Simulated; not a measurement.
# Cs2SnI6, PBE: a self-consistent calculation at fixed positions

Program: an electronic-structure code (development build), plane waves with its own PAW datasets. The cell is a known structure type with other elements put in, then strained and with its atoms displaced. It was generated, and needn't be a real material.

## Input

Lengths are in Å, energies in eV and positions fractional. Keys for the starting density, mixing and convergence are left out.

```yaml
crystal:
  lattice:
    - [0.103199, 5.93222, 5.895694]
    - [5.78761, 0.134983, 5.86391]
    - [5.614085, 5.72691, 0.308509]
  atoms:
    - { symbol: Cs, position: [0.233739, 0.253914, 0.247301] }
    - { symbol: Cs, position: [0.75217, 0.760255, 0.740346] }
    - { symbol: Sn, position: [0.985045, 0.000936, 0.009866] }
    - { symbol: I, position: [0.775644, 0.218996, 0.239966] }
    - { symbol: I, position: [0.223098, 0.764346, 0.237254] }
    - { symbol: I, position: [0.234813, 0.762094, 0.764491] }
    - { symbol: I, position: [0.764321, 0.247983, 0.763914] }
    - { symbol: I, position: [0.222987, 0.223528, 0.770981] }
    - { symbol: I, position: [0.774117, 0.757716, 0.238901] }
kpoints:
  mp_grid: { grid: [3, 3, 3], shift: [0.5, 0.0, 0.0] }
magnetization:
  spin_polarized: false
scf:
  occupations: { method: fermi_dirac }
  lower_state_search: "off"
hamiltonian:
  pseudopotentials: { kind: paw }
  xc: pbe
basis:
  ecutwfc: 420
```

## Result

- Free energy: -62449.3659 eV per cell, -6938.8184 eV per atom (its zero depends on the PAW datasets)
- Energy extrapolated to zero smearing: -62449.3653 eV per cell
- Valence electrons: 134
- k-points at the start of the run: 14
- Spin: not polarised

Electrons near each atom are the smooth valence density's integral over a sphere (radii in Å: Cs 1.40, Sn 1.40, I 1.40). The spheres may overlap, only waves up to 11 Å⁻¹ are summed, and the values aren't ionic charges.

| Atom | Electrons |
|---|---|
| Cs 1 | 6.69 |
| Cs 2 | 6.69 |
| Sn 3 | 12.57 |
| I 4 | 15.23 |
| I 5 | 15.19 |
| I 6 | 15.17 |
| I 7 | 15.18 |
| I 8 | 15.20 |
| I 9 | 15.20 |

Long-wave Fourier components of the smooth valence density, as its integral over the cell times exp(-iG·r), in electrons:

| h k l | d, Å | Re | Im |
|---|---|---|---|
| 1 1 1 | 6.802 | 23.9 | 0.49 |
| 1 0 0 | 6.638 | 25.5 | 1.15 |
| 0 1 0 | 6.596 | 21.2 | 0.33 |
| 0 0 1 | 6.330 | 19.4 | -0.84 |
| 1 0 1 | 5.754 | 28.4 | -3.69 |
| 1 1 0 | 5.713 | 28.8 | -0.07 |
| 0 1 1 | 5.644 | 28.3 | -2.42 |
| 2 1 1 | 4.181 | -3.44 | -0.50 |
| 1 2 1 | 4.117 | -4.24 | -5.01 |
| 1 -1 0 | 4.059 | -4.51 | 0.91 |
| 1 1 2 | 4.000 | -4.87 | 0.71 |
| 0 1 -1 | 3.938 | -5.18 | 0.27 |
| 1 0 -1 | 3.920 | -4.66 | 2.13 |
| 2 2 1 | 3.546 | 8.06 | 0.12 |

This state isn't known to be the ground state.
